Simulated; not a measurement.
# Se4As2Sb2, a composed functional: a self-consistent calculation at fixed positions

Program: an electronic-structure code (development build), plane waves with its own PAW datasets. The cell is a known structure type with other elements put in, then strained and with its atoms displaced. It was generated, and needn't be a real material.

## Input

Lengths are in Å, energies in eV and positions fractional. Keys for the starting density, mixing and convergence are left out.

```yaml
crystal:
  lattice:
    - [4.10347, -0.029262, 0.027058]
    - [-0.031503, 4.336191, 0.019185]
    - [0.077679, 0.051159, 11.636564]
  atoms:
    - { symbol: Se, position: [0.003767, 0.502941, 0.276405] }
    - { symbol: Se, position: [0.495507, 0.479911, 0.766425] }
    - { symbol: Se, position: [0.964531, 0.509573, 0.71789] }
    - { symbol: Se, position: [0.542015, 0.488506, 0.236184] }
    - { symbol: As, position: [0.029587, 0.990131, 0.001837] }
    - { symbol: As, position: [0.448667, 0.016428, 0.494007] }
    - { symbol: Sb, position: [0.491054, 0.51504, 0.994964] }
    - { symbol: Sb, position: [0.012702, 0.503543, 0.502512] }
kpoints:
  mp_grid: { grid: [5, 4, 2], shift: [0.5, 0.0, 0.0] }
magnetization:
  spin_polarized: false
scf:
  occupations: { method: fermi_dirac }
  lower_state_search: "off"
hamiltonian:
  pseudopotentials: { kind: paw }
  xc: { exchange: r2scan, correlation: pbe }
basis:
  ecutwfc: 500
```

## Result

- Free energy: -44627.8565 eV per cell, -5578.4821 eV per atom (its zero depends on the PAW datasets)
- Energy extrapolated to zero smearing: -44627.7635 eV per cell
- Valence electrons: 124
- k-points at the start of the run: 22
- Spin: not polarised

Electrons near each atom are the smooth valence density's integral over a sphere (radii in Å: Se 1.40, As 1.40, Sb 1.40). The spheres may overlap, only waves up to 11 Å⁻¹ are summed, and the values aren't ionic charges.

| Atom | Electrons |
|---|---|
| Se 1 | 15.78 |
| Se 2 | 15.68 |
| Se 3 | 15.75 |
| Se 4 | 15.74 |
| As 5 | 13.79 |
| As 6 | 13.82 |
| Sb 7 | 12.93 |
| Sb 8 | 13.06 |

Long-wave Fourier components of the smooth valence density, as its integral over the cell times exp(-iG·r), in electrons:

| h k l | d, Å | Re | Im |
|---|---|---|---|
| 0 0 1 | 11.635 | -2.72 | -0.17 |
| 0 0 2 | 5.818 | -2.64 | 0.60 |
| 0 1 0 | 4.336 | -49.8 | -0.74 |
| 1 0 0 | 4.103 | 0.52 | -2.01 |
| 0 1 1 | 4.075 | 2.44 | 1.42 |
| 0 1 -1 | 4.051 | 2.27 | 3.19 |
| 1 0 1 | 3.886 | -4.95 | 0.85 |
| 0 0 3 | 3.878 | 6.03 | 0.66 |
| 1 0 -1 | 3.853 | -5.85 | 2.17 |
| 0 1 2 | 3.491 | 47.6 | 2.81 |
| 0 1 -2 | 3.462 | 46.6 | 1.45 |
| 1 0 2 | 3.374 | 3.35 | -14.5 |
| 1 0 -2 | 3.332 | -0.48 | -8.36 |
| 1 -1 0 | 3.002 | 0.26 | -12.5 |

This state isn't known to be the ground state.
